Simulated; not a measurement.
# Er4Ir8, r2SCAN: a self-consistent calculation at fixed positions

Program: an electronic-structure code (development build), plane waves with its own PAW datasets. The cell matches entry 1524289 of the Crystallography Open Database, at 0.977 times its volume per atom.

## Input

Lengths are in Å, energies in eV and positions fractional. Keys for the starting density, mixing and convergence are left out.

```yaml
crystal:
  lattice:
    - [3.70701627, 7.41403253, 3.70701627]
    - [3.70701627, 0.0, 3.70701627]
    - [-3.70701627, 0.0, 3.70701627]
  atoms:
    - { symbol: Er, position: [0.0, 0.0, 0.0], spin: 3.0 }
    - { symbol: Er, position: [0.5, 0.0, 0.5], spin: 3.0 }
    - { symbol: Er, position: [0.25, 0.25, 0.0], spin: 3.0 }
    - { symbol: Er, position: [0.75, 0.25, 0.5], spin: 3.0 }
    - { symbol: Ir, position: [0.125, 0.625, 0.5], spin: 1.0 }
    - { symbol: Ir, position: [0.625, 0.625, 0.0], spin: 1.0 }
    - { symbol: Ir, position: [0.375, 0.625, 0.75], spin: 1.0 }
    - { symbol: Ir, position: [0.875, 0.625, 0.25], spin: 1.0 }
    - { symbol: Ir, position: [0.375, 0.625, 0.25], spin: 1.0 }
    - { symbol: Ir, position: [0.875, 0.625, 0.75], spin: 1.0 }
    - { symbol: Ir, position: [0.125, 0.125, 0.5], spin: 1.0 }
    - { symbol: Ir, position: [0.625, 0.125, 0.0], spin: 1.0 }
kpoints:
  mp_grid: { grid: [3, 4, 4], shift: [0.0, 0.5, 0.5] }
magnetization:
  spin_polarized: true
scf:
  occupations: { method: fermi_dirac, width: 0.0826 }
hamiltonian:
  pseudopotentials: { kind: paw }
  xc: r2scan
basis:
  ecutwfc: 500
```

## Result

- Free energy: -143998.7377 eV per cell, -11999.8948 eV per atom (its zero depends on the PAW datasets)
- Energy extrapolated to zero smearing: -143998.6458 eV per cell
- Valence electrons: 224
- k-points at the start of the run: 24 (the crystal's symmetry wasn't imposed)
- Spin: collinear

Electrons near each atom are the smooth valence density's integral over a sphere (radii in Å: Er 1.40, Ir 1.40). The spheres may overlap, only waves up to 11 Å⁻¹ are summed, and the values aren't ionic charges. The spin moments are the program's own, from other spheres that don't overlap.

| Atom | Electrons | Spin moment, μB |
|---|---|---|
| Er 1 | 19.98 | 2.96 |
| Er 2 | 19.98 | 2.96 |
| Er 3 | 19.98 | 2.96 |
| Er 4 | 19.98 | 2.96 |
| Ir 5 | 16.32 | 0.00 |
| Ir 6 | 16.32 | 0.00 |
| Ir 7 | 16.32 | 0.00 |
| Ir 8 | 16.32 | 0.00 |
| Ir 9 | 16.32 | 0.00 |
| Ir 10 | 16.32 | 0.00 |
| Ir 11 | 16.32 | 0.00 |
| Ir 12 | 16.32 | 0.00 |

Long-wave Fourier components of the smooth valence density, as its integral over the cell times exp(-iG·r), in electrons:

| h k l | d, Å | Re | Im |
|---|---|---|---|
| 2 1 0 | 4.280 | -1.91 | -1.91 |
| 0 1 0 | 4.280 | -1.90 | 1.90 |
| 1 0 1 | 4.280 | -1.90 | 1.90 |
| 1 0 -1 | 4.280 | -1.90 | 1.90 |
| 0 0 2 | 2.621 | 51.8 | 0.00 |
| 2 2 0 | 2.621 | 51.8 | 0.00 |
| 3 1 -1 | 2.621 | 51.8 | 0.00 |
| 1 -1 -1 | 2.621 | 51.8 | 0.00 |
| 3 1 1 | 2.621 | 51.8 | 0.00 |
| 1 -1 1 | 2.621 | 51.8 | 0.00 |
| 2 1 -2 | 2.235 | 42.3 | 42.3 |
| 3 2 -1 | 2.235 | 42.3 | -42.3 |
| 0 1 2 | 2.235 | 42.2 | -42.2 |
| 0 1 -2 | 2.235 | 42.2 | -42.2 |

This state isn't known to be the ground state. An open f shell has many self-consistent states, and a run often ends in a higher one.
